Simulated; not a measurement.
# PtO2H, PBE: a self-consistent calculation at fixed positions

Program: an electronic-structure code (development build), plane waves with its own PAW datasets. The cell is a crystal's, with a point defect. It was generated, and needn't be a real material.

## Input

Lengths are in Å, energies in eV and positions fractional. Keys for the starting density, mixing and convergence are left out.

```yaml
crystal:
  lattice:
    - [3.197354, -0.000336, 0.00961]
    - [-1.598968, 2.797089, -0.052884]
    - [0.014156, -0.08178, 4.698718]
  atoms:
    - { symbol: Pt, position: [0.000291, 0.00281, 0.999629] }
    - { symbol: O, position: [0.329983, 0.647504, 0.224401] }
    - { symbol: O, position: [0.65867, 0.347165, 0.791582] }
    - { symbol: H, position: [0.351988, 0.668952, 0.455978] }
kpoints:
  mp_grid: { grid: [6, 6, 4], shift: [0.0, 0.0, 0.0] }
magnetization:
  spin_polarized: false
scf:
  occupations: { method: cold, width: 0.0418 }
  lower_state_search: "off"
hamiltonian:
  pseudopotentials: { kind: paw }
  xc: pbe
basis:
  ecutwfc: 420
```

## Result

- Free energy: -13669.8122 eV per cell, -3417.4530 eV per atom (its zero depends on the PAW datasets)
- Energy extrapolated to zero smearing: -13669.8124 eV per cell
- Valence electrons: 31
- k-points at the start of the run: 76
- Spin: not polarised

Electrons near each atom are the smooth valence density's integral over a sphere (radii in Å: Pt 1.40, O 0.95, H 0.66). The spheres may overlap, only waves up to 11 Å⁻¹ are summed, and the values aren't ionic charges.

| Atom | Electrons |
|---|---|
| Pt 1 | 17.14 |
| O 2 | 5.75 |
| O 3 | 5.59 |
| H 4 | 0.77 |

Long-wave Fourier components of the smooth valence density, as the integral over the cell of the density times exp(-iG·r), in electrons:

| h k l | d, Å | Re | Im |
|---|---|---|---|
| 0 0 1 | 4.697 | 15.8 | -0.26 |
| 0 1 0 | 2.796 | 4.97 | 0.10 |
| 1 -1 0 | 2.776 | 6.52 | 0.47 |
| 1 0 0 | 2.776 | 5.48 | -0.49 |
| 0 1 -1 | 2.440 | 1.91 | -1.01 |
| 1 -1 1 | 2.413 | 14.8 | -0.30 |
| 1 0 -1 | 2.402 | 14.2 | 0.64 |
| 1 0 1 | 2.377 | 1.59 | 0.46 |
| 0 1 1 | 2.367 | 13.5 | -0.53 |
| 1 -1 -1 | 2.366 | 1.26 | -0.75 |
| 0 0 2 | 2.348 | 1.96 | 0.89 |
| 0 1 -2 | 1.829 | 6.52 | 0.20 |
| 1 -1 2 | 1.813 | 8.73 | -0.12 |
| 1 0 -2 | 1.803 | 9.06 | 0.49 |

This state isn't known to be the ground state.
